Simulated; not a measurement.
# Rh4Sr2B4, PBE: a self-consistent calculation at fixed positions

Program: an electronic-structure code (development build), plane waves with its own PAW datasets. The cell matches entry 7209441 of the Crystallography Open Database, at 1.024 times its volume per atom.

## Input

Lengths are in Å, energies in eV and positions fractional. Keys for the starting density, mixing and convergence are left out.

```yaml
crystal:
  lattice:
    - [0.0, 4.73686, 3.018306]
    - [0.0, -4.73686, 3.018306]
    - [5.37842, 0.0, -3.018306]
  atoms:
    - { symbol: Rh, position: [0.3699, 0.3699, 0.7398] }
    - { symbol: Rh, position: [0.6301, 0.6301, 0.2602] }
    - { symbol: Rh, position: [0.3801, 0.8801, 0.7602] }
    - { symbol: Rh, position: [0.1199, 0.6199, 0.2398] }
    - { symbol: Sr, position: [0.0, 0.0, 0.0] }
    - { symbol: Sr, position: [0.75, 0.25, 0.5] }
    - { symbol: B, position: [0.328, 0.672, 0.0] }
    - { symbol: B, position: [0.672, 0.328, 0.0] }
    - { symbol: B, position: [0.422, 0.578, 0.5] }
    - { symbol: B, position: [0.078, 0.922, 0.5] }
kpoints:
  mp_grid: { grid: [4, 4, 4], shift: [0.0, 0.0, 0.0] }
magnetization:
  spin_polarized: false
scf:
  occupations: { method: fermi_dirac }
  lower_state_search: "off"
hamiltonian:
  pseudopotentials: { kind: paw }
  xc: pbe
basis:
  ecutwfc: 420
```

## Result

- Free energy: -33329.2665 eV per cell, -3332.9267 eV per atom (its zero depends on the PAW datasets)
- Energy extrapolated to zero smearing: -33329.2289 eV per cell
- Valence electrons: 100
- k-points at the start of the run: 18
- Spin: not polarised

Electrons near each atom are the smooth valence density's integral over a sphere (radii in Å: Rh 1.40, Sr 1.40, B 1.15). The spheres may overlap, only waves up to 11 Å⁻¹ are summed, and the values aren't ionic charges.

| Atom | Electrons |
|---|---|
| Rh 1 | 16.64 |
| Rh 2 | 16.64 |
| Rh 3 | 16.64 |
| Rh 4 | 16.64 |
| Sr 5 | 8.10 |
| Sr 6 | 8.10 |
| B 7 | 2.94 |
| B 8 | 2.94 |
| B 9 | 2.94 |
| B 10 | 2.94 |

Long-wave Fourier components of the smooth valence density, as its integral over the cell times exp(-iG·r), in electrons:

| h k l | d, Å | Re | Im |
|---|---|---|---|
| 0 1 0 | 4.602 | -14.1 | 14.1 |
| 0 1 -1 | 4.602 | -14.1 | -14.1 |
| 1 0 0 | 4.602 | -14.1 | -14.1 |
| 1 0 -1 | 4.602 | -14.1 | 14.1 |
| 1 -1 1 | 3.555 | 4.04 | 0.00 |
| 1 -1 -1 | 3.555 | 4.04 | 0.00 |
| 0 1 1 | 2.932 | 19.5 | 19.5 |
| 0 1 -2 | 2.932 | 19.5 | -19.5 |
| 1 0 1 | 2.932 | 19.5 | -19.5 |
| 1 0 -2 | 2.932 | 19.5 | 19.5 |
| 1 -2 0 | 2.708 | -7.05 | 7.05 |
| 1 -2 1 | 2.708 | -7.05 | -7.05 |
| 2 -1 0 | 2.708 | -7.05 | 7.05 |
| 2 -1 -1 | 2.708 | -7.05 | -7.05 |

This state isn't known to be the ground state.
